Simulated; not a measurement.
# Ca4Si4Mg4, r2SCAN: a self-consistent calculation at fixed positions

Program: an electronic-structure code (development build), plane waves with its own PAW datasets. The cell is a slab in vacuum. It was generated, and needn't be a real material.

## Input

Lengths are in Å, energies in eV and positions fractional. Keys for the starting density, mixing and convergence are left out.

```yaml
crystal:
  lattice:
    - [4.505762, 0.0, 0.0]
    - [0.051587, -7.60173, 0.0]
    - [0.0, 0.0, 20.15989]
  atoms:
    - { symbol: Ca, position: [0.286867, 0.017636, 0.196215] }
    - { symbol: Ca, position: [0.822694, 0.485708, 0.402378] }
    - { symbol: Ca, position: [0.249121, 0.543323, 0.256731] }
    - { symbol: Ca, position: [0.757251, 0.028223, 0.029177] }
    - { symbol: Si, position: [0.250391, 0.256474, 0.054191] }
    - { symbol: Si, position: [0.726179, 0.270824, 0.275989] }
    - { symbol: Si, position: [0.319081, 0.780359, 0.377504] }
    - { symbol: Si, position: [0.690854, 0.785278, 0.153887] }
    - { symbol: Mg, position: [0.267537, 0.128377, 0.331847] }
    - { symbol: Mg, position: [0.715794, 0.35213, 0.13647] }
    - { symbol: Mg, position: [0.309966, 0.638629, 0.074276] }
    - { symbol: Mg, position: [0.741378, 0.845286, 0.291023] }
kpoints:
  mp_grid: { grid: [4, 3, 1], shift: [0.0, 0.5, 0.0] }
magnetization:
  spin_polarized: false
scf:
  occupations: { method: fermi_dirac, width: 0.0236 }
  lower_state_search: "off"
hamiltonian:
  pseudopotentials: { kind: paw }
  xc: r2scan
basis:
  ecutwfc: 500
```

## Result

- Free energy: -17548.1765 eV per cell, -1462.3480 eV per atom (its zero depends on the PAW datasets)
- Energy extrapolated to zero smearing: -17548.1757 eV per cell
- Valence electrons: 96
- k-points at the start of the run: 7
- Spin: not polarised

Electrons near each atom are the smooth valence density's integral over a sphere (radii in Å: Ca 1.40, Si 1.40, Mg 1.40). The spheres may overlap, only waves up to 11 Å⁻¹ are summed, and the values aren't ionic charges.

| Atom | Electrons |
|---|---|
| Ca 1 | 8.49 |
| Ca 2 | 8.33 |
| Ca 3 | 8.40 |
| Ca 4 | 8.40 |
| Si 5 | 3.08 |
| Si 6 | 3.20 |
| Si 7 | 3.05 |
| Si 8 | 3.18 |
| Mg 9 | 8.92 |
| Mg 10 | 8.81 |
| Mg 11 | 8.76 |
| Mg 12 | 8.92 |

Long-wave Fourier components of the smooth valence density, as its integral over the cell times exp(-iG·r), in electrons:

| h k l | d, Å | Re | Im |
|---|---|---|---|
| 0 0 1 | 20.160 | 14.9 | -67.8 |
| 0 0 2 | 10.080 | -15.6 | -4.80 |
| 0 1 0 | 7.602 | 1.20 | -0.40 |
| 0 1 1 | 7.113 | 5.44 | -2.76 |
| 0 1 -1 | 7.113 | 4.36 | -1.22 |
| 0 0 3 | 6.720 | 15.1 | -9.99 |
| 0 1 2 | 6.069 | -5.21 | -0.78 |
| 0 1 -2 | 6.069 | -2.13 | -2.53 |
| 0 0 4 | 5.040 | -3.49 | -17.2 |
| 0 1 3 | 5.035 | 6.38 | 12.3 |
| 0 1 -3 | 5.035 | 11.0 | -9.29 |
| 1 0 0 | 4.506 | -6.69 | -0.32 |
| 1 0 1 | 4.397 | -9.19 | 5.72 |
| 1 0 -1 | 4.397 | -2.32 | -5.05 |

This state isn't known to be the ground state.
